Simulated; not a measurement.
# Tl4S4, a composed functional: a self-consistent calculation at fixed positions

Program: an electronic-structure code (development build), plane waves with its own PAW datasets. The cell is a known structure type with other elements put in, at an estimated volume. It was generated, and needn't be a real material.

## Input

Lengths are in Å, energies in eV and positions fractional. Keys for the starting density, mixing and convergence are left out.

```yaml
crystal:
  lattice:
    - [-3.867501, 3.867501, 3.375625]
    - [3.867501, -3.867501, 3.375625]
    - [3.867501, 3.867501, -3.375625]
  atoms:
    - { symbol: Tl, position: [0.25, 0.25, 0.0] }
    - { symbol: Tl, position: [0.75, 0.75, 0.0] }
    - { symbol: Tl, position: [0.75, 0.25, 0.5] }
    - { symbol: Tl, position: [0.25, 0.75, 0.5] }
    - { symbol: S, position: [0.679, 0.179, 0.858] }
    - { symbol: S, position: [0.179, 0.321, 0.5] }
    - { symbol: S, position: [0.321, 0.821, 0.142] }
    - { symbol: S, position: [0.821, 0.679, 0.5] }
kpoints:
  mp_grid: { grid: [4, 4, 4], shift: [0.0, 0.0, 0.0] }
magnetization:
  spin_polarized: false
scf:
  occupations: { method: fermi_dirac }
  lower_state_search: "off"
hamiltonian:
  pseudopotentials: { kind: paw }
  xc:
    exchange: { pbe: { weight: 1.0, kappa: 0.949, mu: 0.1586 } }
    correlation: { pbe: { weight: 1.0, beta: 0.0899 } }
basis:
  ecutwfc: 420
```

## Result

- Free energy: -48872.0883 eV per cell, -6109.0110 eV per atom (its zero depends on the PAW datasets)
- Energy extrapolated to zero smearing: -48872.0846 eV per cell
- Valence electrons: 76
- k-points at the start of the run: 13
- Spin: not polarised

Electrons near each atom are the smooth valence density's integral over a sphere (radii in Å: Tl 1.40, S 1.32). The spheres may overlap, only waves up to 11 Å⁻¹ are summed, and the values aren't ionic charges.

| Atom | Electrons |
|---|---|
| Tl 1 | 11.15 |
| Tl 2 | 11.15 |
| Tl 3 | 11.30 |
| Tl 4 | 11.30 |
| S 5 | 5.19 |
| S 6 | 5.19 |
| S 7 | 5.19 |
| S 8 | 5.19 |

Long-wave Fourier components of the smooth valence density, as its integral over the cell times exp(-iG·r), in electrons:

| h k l | d, Å | Re | Im |
|---|---|---|---|
| 0 0 1 | 5.470 | -3.42 | 0.00 |
| 1 -1 0 | 5.470 | -3.42 | 0.00 |
| 1 -1 -1 | 3.868 | 25.3 | 0.00 |
| 1 -1 1 | 3.868 | 25.3 | 0.00 |
| 1 1 -1 | 3.376 | -18.1 | 0.00 |
| 0 1 1 | 3.079 | 7.70 | 0.00 |
| 0 1 -2 | 3.079 | -7.70 | 0.00 |
| 1 0 -2 | 3.079 | 7.70 | 0.00 |
| 1 -2 0 | 3.079 | -7.70 | 0.00 |
| 1 -2 1 | 3.079 | 7.70 | 0.00 |
| 2 -1 0 | 3.079 | 7.70 | 0.00 |
| 2 -1 -1 | 3.079 | -7.70 | 0.00 |
| 1 0 1 | 3.079 | -7.70 | 0.00 |
| 0 2 -1 | 2.873 | -1.86 | 0.00 |

This state isn't known to be the ground state.
